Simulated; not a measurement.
# Co6Tb3B6, PBE: a self-consistent calculation at fixed positions

Program: an electronic-structure code (development build), plane waves with its own PAW datasets. The cell is a slab in vacuum. It was generated, and needn't be a real material.

## Input

Lengths are in Å, energies in eV and positions fractional. Keys for the starting density, mixing and convergence are left out.

```yaml
crystal:
  lattice:
    - [4.86841, 0.0, 0.0]
    - [2.244538, 4.55737, 0.0]
    - [0.0, 0.0, 19.060578]
  atoms:
    - { symbol: Co, position: [0.648013, 0.496845, 0.101259] }
    - { symbol: Co, position: [0.1752, 0.527339, 0.2321] }
    - { symbol: Co, position: [0.679967, 0.505395, 0.366422] }
    - { symbol: Co, position: [0.12622, 0.517025, 0.098953] }
    - { symbol: Co, position: [0.657288, 0.506409, 0.234145] }
    - { symbol: Co, position: [0.195826, 0.516262, 0.364069] }
    - { symbol: Tb, position: [0.134489, 0.007943, 0.037565] }
    - { symbol: Tb, position: [0.655007, 0.988918, 0.167789] }
    - { symbol: Tb, position: [0.170296, 0.000609, 0.302629] }
    - { symbol: B, position: [0.509227, 0.262563, 0.036469] }
    - { symbol: B, position: [0.034835, 0.235796, 0.170083] }
    - { symbol: B, position: [0.547095, 0.274982, 0.30325] }
    - { symbol: B, position: [0.773848, 0.742619, 0.036601] }
    - { symbol: B, position: [0.283993, 0.751261, 0.167274] }
    - { symbol: B, position: [0.803155, 0.767514, 0.303984] }
kpoints:
  mp_grid: { grid: [4, 4, 1], shift: [0.0, 0.5, 0.0] }
magnetization:
  spin_polarized: false
scf:
  occupations: { method: fermi_dirac }
  lower_state_search: "off"
hamiltonian:
  pseudopotentials: { kind: paw }
  xc: pbe
basis:
  ecutwfc: 420
```

## Result

- Free energy: -61507.3223 eV per cell, -4100.4882 eV per atom (its zero depends on the PAW datasets)
- Energy extrapolated to zero smearing: -61506.0428 eV per cell
- Valence electrons: 177
- k-points at the start of the run: 8
- Spin: not polarised

Electrons near each atom are the smooth valence density's integral over a sphere (radii in Å: Co 1.39, Tb 1.40, B 1.15). The spheres may overlap, only waves up to 11 Å⁻¹ are summed, and the values aren't ionic charges.

| Atom | Electrons |
|---|---|
| Co 1 | 17.38 |
| Co 2 | 17.39 |
| Co 3 | 16.84 |
| Co 4 | 17.36 |
| Co 5 | 17.38 |
| Co 6 | 16.87 |
| Tb 7 | 16.96 |
| Tb 8 | 17.08 |
| Tb 9 | 17.03 |
| B 10 | 2.56 |
| B 11 | 2.81 |
| B 12 | 3.01 |
| B 13 | 2.65 |
| B 14 | 3.07 |
| B 15 | 2.80 |

Long-wave Fourier components of the smooth valence density, as its integral over the cell times exp(-iG·r), in electrons:

| h k l | d, Å | Re | Im |
|---|---|---|---|
| 0 0 1 | 19.061 | 36.5 | -129 |
| 0 0 2 | 9.530 | -35.7 | -22.0 |
| 0 0 3 | 6.354 | 19.3 | -19.6 |
| 0 0 4 | 4.765 | -18.8 | -30.3 |
| 0 1 0 | 4.557 | -43.8 | 6.71 |
| 0 1 1 | 4.432 | 15.1 | 37.8 |
| 0 1 -1 | 4.432 | 3.07 | -37.9 |
| 1 0 0 | 4.367 | 5.68 | -9.33 |
| 1 0 1 | 4.257 | 0.84 | 0.57 |
| 1 0 -1 | 4.257 | 8.52 | 0.47 |
| 1 1 0 | 4.219 | 11.3 | -7.81 |
| 1 1 1 | 4.119 | -1.81 | -7.10 |
| 1 1 -1 | 4.119 | 1.97 | 4.89 |
| 0 1 2 | 4.112 | 16.9 | -9.09 |

This state isn't known to be the ground state.
